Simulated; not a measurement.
# Ca2Te2, r2SCAN: a self-consistent calculation at fixed positions

Program: an electronic-structure code (development build), plane waves with its own PAW datasets. The cell is strained, with displaced atoms. It was generated, and needn't be a real material.

## Input

Lengths are in Å, energies in eV and positions fractional. Keys for the starting density, mixing and convergence are left out.

```yaml
crystal:
  lattice:
    - [-3.245426, 0.09831, 3.174601]
    - [3.163407, 0.083471, 3.092582]
    - [-0.014839, 6.359088, 0.181781]
  atoms:
    - { symbol: Ca, position: [0.997472, 0.045034, 0.030115] }
    - { symbol: Ca, position: [0.495408, 0.50602, 0.458205] }
    - { symbol: Te, position: [0.122528, 0.016594, 0.473606] }
    - { symbol: Te, position: [0.506917, 0.487902, 0.016252] }
kpoints:
  mp_grid: { grid: [4, 4, 3], shift: [0.5, 0.0, 0.5] }
magnetization:
  spin_polarized: false
scf:
  occupations: { method: gaussian, width: 0.0186 }
  lower_state_search: "off"
hamiltonian:
  pseudopotentials: { kind: paw }
  xc: r2scan
basis:
  ecutwfc: 500
```

## Result

- Free energy: -17639.4183 eV per cell, -4409.8546 eV per atom (its zero depends on the PAW datasets)
- Energy extrapolated to zero smearing: -17639.4183 eV per cell
- Valence electrons: 52
- k-points at the start of the run: 24
- Spin: not polarised

Electrons near each atom are the smooth valence density's integral over a sphere (radii in Å: Ca 1.40, Te 1.40). The spheres may overlap, only waves up to 11 Å⁻¹ are summed, and the values aren't ionic charges.

| Atom | Electrons |
|---|---|
| Ca 1 | 8.42 |
| Ca 2 | 8.55 |
| Te 3 | 14.35 |
| Te 4 | 14.32 |

Long-wave Fourier components of the smooth valence density, as the integral over the cell of the density times exp(-iG·r), in electrons:

| h k l | d, Å | Re | Im |
|---|---|---|---|
| 0 0 1 | 6.351 | 0.23 | -7.54 |
| 1 0 0 | 4.535 | -3.56 | -8.31 |
| 0 1 0 | 4.420 | -0.33 | -3.98 |
| 1 0 1 | 3.771 | -7.71 | 8.88 |
| 0 1 1 | 3.695 | -10.2 | -1.91 |
| 1 0 -1 | 3.616 | -4.93 | 8.06 |
| 0 1 -1 | 3.565 | -8.76 | -1.53 |
| 1 -1 0 | 3.204 | 29.3 | -5.25 |
| 0 0 2 | 3.176 | 29.5 | 1.99 |
| 1 1 0 | 3.129 | 27.4 | -8.77 |
| 1 1 1 | 2.873 | 1.75 | 1.45 |
| 1 -1 1 | 2.864 | 1.11 | 1.11 |
| 1 -1 -1 | 2.856 | 2.41 | 10.1 |
| 1 1 -1 | 2.745 | 4.40 | 9.69 |

This state isn't known to be the ground state.
